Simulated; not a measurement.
# Tl2Sm4, PBE: a self-consistent calculation at fixed positions

Program: an electronic-structure code (development build), plane waves with its own PAW datasets. The cell matches entry 1541073 of the Crystallography Open Database, at 1.021 times its volume per atom.

## Input

Lengths are in Å, energies in eV and positions fractional. Keys for the starting density, mixing and convergence are left out.

```yaml
crystal:
  lattice:
    - [5.48247708, 0.0, 0.0]
    - [-2.74123854, 4.74796611, 0.0]
    - [0.0, 0.0, 6.82465191]
  atoms:
    - { symbol: Tl, position: [0.3333, 0.6667, 0.25] }
    - { symbol: Tl, position: [0.6666, 0.3333, 0.75] }
    - { symbol: Sm, position: [0.3333, 0.6667, 0.75], spin: 5.0 }
    - { symbol: Sm, position: [0.6666, 0.3333, 0.25], spin: 5.0 }
    - { symbol: Sm, position: [0.0, 0.0, 0.0], spin: 5.0 }
    - { symbol: Sm, position: [0.0, 0.0, 0.5], spin: 5.0 }
kpoints:
  mp_grid: { grid: [4, 4, 3], shift: [0.0, 0.0, 0.5] }
magnetization:
  spin_polarized: true
scf:
  occupations: { method: gaussian, width: 0.0147 }
hamiltonian:
  pseudopotentials: { kind: paw }
  xc: pbe
basis:
  ecutwfc: 420
```

## Result

- Free energy: -55867.9393 eV per cell, -9311.3232 eV per atom (its zero depends on the PAW datasets)
- Energy extrapolated to zero smearing: -55867.9352 eV per cell
- Valence electrons: 90
- k-points at the start of the run: 14
- Spin: collinear
- Total spin moment of the cell: about 24.1 μB

Electrons near each atom are the smooth valence density's integral over a sphere (radii in Å: Tl 1.40, Sm 1.40). The spheres may overlap, only waves up to 11 Å⁻¹ are summed, and the values aren't ionic charges. The spin moments are the program's own, from other spheres that don't overlap.

| Atom | Electrons | Spin moment, μB |
|---|---|---|
| Tl 1 | 11.43 | -0.03 |
| Tl 2 | 11.43 | -0.03 |
| Sm 3 | 13.80 | 5.70 |
| Sm 4 | 13.80 | 5.70 |
| Sm 5 | 13.79 | 5.87 |
| Sm 6 | 13.79 | 5.87 |

Long-wave Fourier components of the smooth valence density, as its integral over the cell times exp(-iG·r), in electrons:

| h k l | d, Å | Re | Im |
|---|---|---|---|
| 0 1 0 | 4.748 | 2.13 | 0.00 |
| 1 0 0 | 4.748 | 2.12 | -0.01 |
| 1 -1 0 | 4.748 | 2.12 | -0.01 |
| 0 1 1 | 3.897 | -3.39 | 0.00 |
| 0 1 -1 | 3.897 | 3.39 | 0.00 |
| 1 0 1 | 3.897 | 3.39 | 0.00 |
| 1 0 -1 | 3.897 | -3.39 | 0.00 |
| 1 -1 1 | 3.897 | -3.39 | 0.00 |
| 1 -1 -1 | 3.897 | 3.39 | 0.00 |
| 0 0 2 | 3.412 | -15.8 | 0.00 |
| 0 1 2 | 2.771 | 30.4 | 0.00 |
| 0 1 -2 | 2.771 | 30.4 | 0.00 |
| 1 0 2 | 2.771 | 30.4 | 0.00 |
| 1 0 -2 | 2.771 | 30.4 | 0.00 |

A later search on this cell and these settings reached a state 3.4 meV per atom lower, so the state above isn't the ground state. An open f shell has many self-consistent states, and a run often ends in a higher one.
